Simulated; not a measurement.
# CoNiSn, PBE: a self-consistent calculation at fixed positions

Program: an electronic-structure code (development build), plane waves with its own PAW datasets. The cell is a known structure type with other elements put in, at an estimated volume. It was generated, and needn't be a real material.

## Input

Lengths are in Å, energies in eV and positions fractional. Keys for the starting density, mixing and convergence are left out.

```yaml
crystal:
  lattice:
    - [0.0, 2.882226, 2.882226]
    - [2.882226, 0.0, 2.882226]
    - [2.882226, 2.882226, 0.0]
  atoms:
    - { symbol: Co, position: [0.5, 0.5, 0.5], spin: 1.83, spin_axis: [0.0, 0.0, 1.0] }
    - { symbol: Ni, position: [0.0, 0.0, 0.0], spin: 1.22, spin_axis: [1.0, 0.0, 0.0] }
    - { symbol: Sn, position: [0.25, 0.25, 0.25] }
kpoints:
  mp_grid: { grid: [5, 5, 5], shift: [0.0, 0.0, 0.0] }
magnetization:
  noncollinear: true
  spin_orbit: false
scf:
  occupations: { method: fermi_dirac }
hamiltonian:
  pseudopotentials: { kind: paw }
  xc: pbe
basis:
  ecutwfc: 420
```

## Result

The moments were held by a constraint that the input above leaves out: spin_locking {"lock_directions": true}.

- Free energy: -16989.1486 eV per cell, -5663.0495 eV per atom (its zero depends on the PAW datasets)
- Energy extrapolated to zero smearing: -16989.1045 eV per cell
- Valence electrons: 49
- k-points at the start of the run: 10
- Spin: spinor wavefunctions, with every site's spin moment under 0.01 μB

Electrons near each atom are the smooth valence density's integral over a sphere (radii in Å: Co 1.39, Ni 1.38, Sn 1.40). The spheres may overlap, only waves up to 11 Å⁻¹ are summed, and the values aren't ionic charges.

| Atom | Electrons |
|---|---|
| Co 1 | 16.63 |
| Ni 2 | 17.64 |
| Sn 3 | 12.69 |

Long-wave Fourier components of the smooth valence density, as the integral over the cell of the density times exp(-iG·r), in electrons:

| h k l | d, Å | Re | Im |
|---|---|---|---|
| 0 0 1 | 3.328 | 1.01 | -8.83 |
| 0 1 0 | 3.328 | 1.01 | -8.83 |
| 1 0 0 | 3.328 | 1.01 | -8.83 |
| 1 1 1 | 3.328 | 1.01 | 8.83 |
| 0 1 1 | 2.882 | 17.8 | 0.00 |
| 1 0 1 | 2.882 | 17.8 | 0.00 |
| 1 1 0 | 2.882 | 17.8 | 0.00 |
| 0 1 -1 | 2.038 | 25.7 | 0.00 |
| 1 0 -1 | 2.038 | 25.7 | 0.00 |
| 1 1 2 | 2.038 | 25.7 | 0.00 |
| 1 2 1 | 2.038 | 25.7 | 0.00 |
| 1 -1 0 | 2.038 | 25.7 | 0.00 |
| 2 1 1 | 2.038 | 25.7 | 0.00 |
| 1 1 -1 | 1.738 | 0.82 | -4.18 |
